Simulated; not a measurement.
# GeO6, PBE: a self-consistent calculation at fixed positions

Program: an electronic-structure code (development build), plane waves with its own PAW datasets. The system is an isolated atom, molecule or cluster in a periodic box.

## Input

Lengths are in Å, energies in eV and positions fractional. Keys for the starting density, mixing and convergence are left out.

```yaml
crystal:
  lattice:
    - [13.908366, 0.0, 0.0]
    - [0.0, 13.724409, 0.0]
    - [0.0, 0.0, 14.018574]
  atoms:
    - { symbol: Ge, position: [0.496254054, 0.497423241, 0.495065244] }
    - { symbol: O, position: [0.436737798, 0.55717253, 0.561820187] }
    - { symbol: O, position: [0.468312395, 0.556385308, 0.415423549] }
    - { symbol: O, position: [0.564509149, 0.437078769, 0.4414672] }
    - { symbol: O, position: [0.528734452, 0.445140013, 0.584576451] }
    - { symbol: O, position: [0.418715296, 0.424327602, 0.484350456] }
    - { symbol: O, position: [0.581284704, 0.575672398, 0.513129305] }
kpoints:
  mp_grid: { grid: [1, 1, 1], shift: [0.0, 0.0, 0.0] }
magnetization:
  spin_polarized: false
scf:
  occupations: { method: fermi_dirac }
  lower_state_search: "off"
hamiltonian:
  pseudopotentials: { kind: paw }
  xc: pbe
basis:
  ecutwfc: 420
```

## Result

- Free energy: -7662.0982 eV per cell, -1094.5855 eV per atom (its zero depends on the PAW datasets)
- Energy extrapolated to zero smearing: -7661.9637 eV per cell
- Valence electrons: 50
- k-points at the start of the run: 1
- Spin: not polarised

Electrons near each atom are the smooth valence density's integral over a sphere (radii in Å: Ge 1.40, O 0.95). The spheres may overlap, only waves up to 11 Å⁻¹ are summed, and the values aren't ionic charges.

| Atom | Electrons |
|---|---|
| Ge 1 | 22.95 |
| O 2 | 5.66 |
| O 3 | 5.80 |
| O 4 | 5.72 |
| O 5 | 5.62 |
| O 6 | 5.71 |
| O 7 | 5.49 |

Long-wave Fourier components of the smooth valence density, as its integral over the cell times exp(-iG·r), in electrons:

| h k l | d, Å | Re | Im |
|---|---|---|---|
| 0 0 1 | 14.019 | -46.5 | -0.42 |
| 1 0 0 | 13.908 | -46.4 | -0.39 |
| 0 1 0 | 13.724 | -46.2 | -0.37 |
| 1 0 1 | 9.873 | 43.2 | 0.74 |
| 1 0 -1 | 9.873 | 43.1 | -0.04 |
| 0 1 1 | 9.807 | 43.0 | 0.74 |
| 0 1 -1 | 9.807 | 43.1 | 0.00 |
| 1 1 0 | 9.769 | 42.7 | 0.75 |
| 1 -1 0 | 9.769 | 43.1 | 0.06 |
| 1 1 1 | 8.015 | -39.7 | -1.08 |
| 1 1 -1 | 8.015 | -39.4 | -0.34 |
| 1 -1 1 | 8.015 | -40.3 | -0.34 |
| 1 -1 -1 | 8.015 | -40.4 | 0.30 |
| 0 0 2 | 7.009 | 37.4 | 0.84 |

This state isn't known to be the ground state.
